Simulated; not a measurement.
# Cs2Br2F8, r2SCAN: a self-consistent calculation at fixed positions

Program: an electronic-structure code (development build), plane waves with its own PAW datasets. The cell matches entry 1557209 of the Crystallography Open Database, at 0.990 times its volume per atom.

## Input

Lengths are in Å, energies in eV and positions fractional. Keys for the starting density, mixing and convergence are left out.

```yaml
crystal:
  lattice:
    - [0.0, 6.766323, 0.0]
    - [5.489104, 0.0, 0.0]
    - [2.744552, 3.383162, -6.108129]
  atoms:
    - { symbol: Cs, position: [0.21714, 0.21714, 0.56572] }
    - { symbol: Cs, position: [0.78286, 0.78286, 0.43428] }
    - { symbol: Br, position: [0.5, 0.0, 0.0] }
    - { symbol: Br, position: [0.0, 0.5, 0.0] }
    - { symbol: F, position: [0.34482, 0.84482, 0.31036] }
    - { symbol: F, position: [0.65518, 0.15518, 0.68964] }
    - { symbol: F, position: [0.30439, 0.611, 0.778] }
    - { symbol: F, position: [0.91761, 0.611, 0.778] }
    - { symbol: F, position: [0.69561, 0.389, 0.222] }
    - { symbol: F, position: [0.08239, 0.389, 0.222] }
    - { symbol: F, position: [0.7777, 0.0, 0.0] }
    - { symbol: F, position: [0.2223, 0.0, 0.0] }
kpoints:
  mp_grid: { grid: [3, 4, 3], shift: [0.0, 0.0, 0.5] }
magnetization:
  spin_polarized: false
scf:
  occupations: { method: fermi_dirac, width: 0.0125 }
  lower_state_search: "off"
hamiltonian:
  pseudopotentials: { kind: paw }
  xc: r2scan
basis:
  ecutwfc: 500
```

## Result

- Free energy: -23433.3545 eV per cell, -1952.7795 eV per atom (its zero depends on the PAW datasets)
- Energy extrapolated to zero smearing: -23433.3545 eV per cell
- Valence electrons: 88
- k-points at the start of the run: 14
- Spin: not polarised

Electrons near each atom are the smooth valence density's integral over a sphere (radii in Å: Cs 1.40, Br 1.40, F 0.96). The spheres may overlap, only waves up to 11 Å⁻¹ are summed, and the values aren't ionic charges.

| Atom | Electrons |
|---|---|
| Cs 1 | 6.69 |
| Cs 2 | 6.69 |
| Br 3 | 6.72 |
| Br 4 | 6.76 |
| F 5 | 6.70 |
| F 6 | 6.70 |
| F 7 | 6.71 |
| F 8 | 6.71 |
| F 9 | 6.71 |
| F 10 | 6.71 |
| F 11 | 6.71 |
| F 12 | 6.71 |

Long-wave Fourier components of the smooth valence density, as its integral over the cell times exp(-iG·r), in electrons:

| h k l | d, Å | Re | Im |
|---|---|---|---|
| 0 0 1 | 6.108 | 11.6 | 0.00 |
| 1 0 0 | 5.919 | 4.59 | 0.00 |
| 1 0 1 | 5.919 | 4.59 | 0.00 |
| 0 1 0 | 5.007 | 2.73 | 0.00 |
| 0 1 1 | 5.007 | 2.73 | 0.00 |
| 1 1 1 | 4.263 | -17.1 | 0.00 |
| 1 -1 0 | 4.263 | -17.1 | 0.00 |
| 1 1 0 | 3.496 | -8.60 | 0.00 |
| 1 -1 1 | 3.496 | -8.60 | 0.00 |
| 1 1 2 | 3.496 | -8.61 | 0.00 |
| 1 -1 -1 | 3.496 | -8.61 | 0.00 |
| 1 0 2 | 3.489 | 4.86 | 0.00 |
| 1 0 -1 | 3.489 | 4.86 | 0.00 |
| 2 0 1 | 3.383 | -3.03 | 0.00 |

This state isn't known to be the ground state.
